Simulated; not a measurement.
# Rb2Au2Te2, PBE: a self-consistent calculation at fixed positions

Program: an electronic-structure code (development build), plane waves with its own PAW datasets. The cell is a known structure type with other elements put in, then strained and with its atoms displaced. It was generated, and needn't be a real material.

## Input

Lengths are in Å, energies in eV and positions fractional. Keys for the starting density, mixing and convergence are left out.

```yaml
crystal:
  lattice:
    - [6.128779, -0.000704, -0.02665]
    - [-0.000604, 5.29354, -0.001473]
    - [-0.030773, -0.001983, 7.08349]
  atoms:
    - { symbol: Rb, position: [0.188029, 0.513208, 0.68043] }
    - { symbol: Rb, position: [0.706822, 0.49932, 0.287527] }
    - { symbol: Au, position: [0.991381, 0.001453, 0.995918] }
    - { symbol: Au, position: [0.529618, 0.001684, 0.998976] }
    - { symbol: Te, position: [0.263862, 0.995359, 0.230457] }
    - { symbol: Te, position: [0.708903, 0.997881, 0.673369] }
kpoints:
  mp_grid: { grid: [3, 4, 3], shift: [0.5, 0.0, 0.5] }
magnetization:
  spin_polarized: false
scf:
  occupations: { method: fermi_dirac }
  lower_state_search: "off"
hamiltonian:
  pseudopotentials: { kind: paw }
  xc: pbe
basis:
  ecutwfc: 420
```

## Result

- Free energy: -46796.1178 eV per cell, -7799.3530 eV per atom (its zero depends on the PAW datasets)
- Energy extrapolated to zero smearing: -46796.1177 eV per cell
- Valence electrons: 88
- k-points at the start of the run: 19
- Spin: not polarised

Electrons near each atom are the smooth valence density's integral over a sphere (radii in Å: Rb 1.40, Au 1.40, Te 1.40). The spheres may overlap, only waves up to 11 Å⁻¹ are summed, and the values aren't ionic charges.

| Atom | Electrons |
|---|---|
| Rb 1 | 7.44 |
| Rb 2 | 7.45 |
| Au 3 | 17.99 |
| Au 4 | 18.11 |
| Te 5 | 14.53 |
| Te 6 | 14.17 |

Long-wave Fourier components of the smooth valence density, as the integral over the cell of the density times exp(-iG·r), in electrons:

| h k l | d, Å | Re | Im |
|---|---|---|---|
| 0 0 1 | 7.083 | 24.8 | -1.43 |
| 1 0 0 | 6.129 | -3.71 | 3.93 |
| 0 1 0 | 5.293 | 45.4 | 0.77 |
| 1 0 -1 | 4.655 | 13.3 | -4.77 |
| 1 0 1 | 4.615 | -11.3 | -0.21 |
| 0 1 -1 | 4.241 | 29.4 | -0.14 |
| 0 1 1 | 4.239 | 28.9 | -0.89 |
| 1 -1 0 | 4.006 | -4.99 | 2.70 |
| 1 1 0 | 4.006 | -3.64 | 2.96 |
| 0 0 2 | 3.542 | 2.30 | -12.3 |
| 1 1 -1 | 3.496 | 30.2 | 0.58 |
| 1 -1 -1 | 3.495 | 30.0 | 0.45 |
| 1 -1 1 | 3.479 | -26.2 | -7.72 |
| 1 1 1 | 3.478 | -26.5 | -8.00 |

This state isn't known to be the ground state.
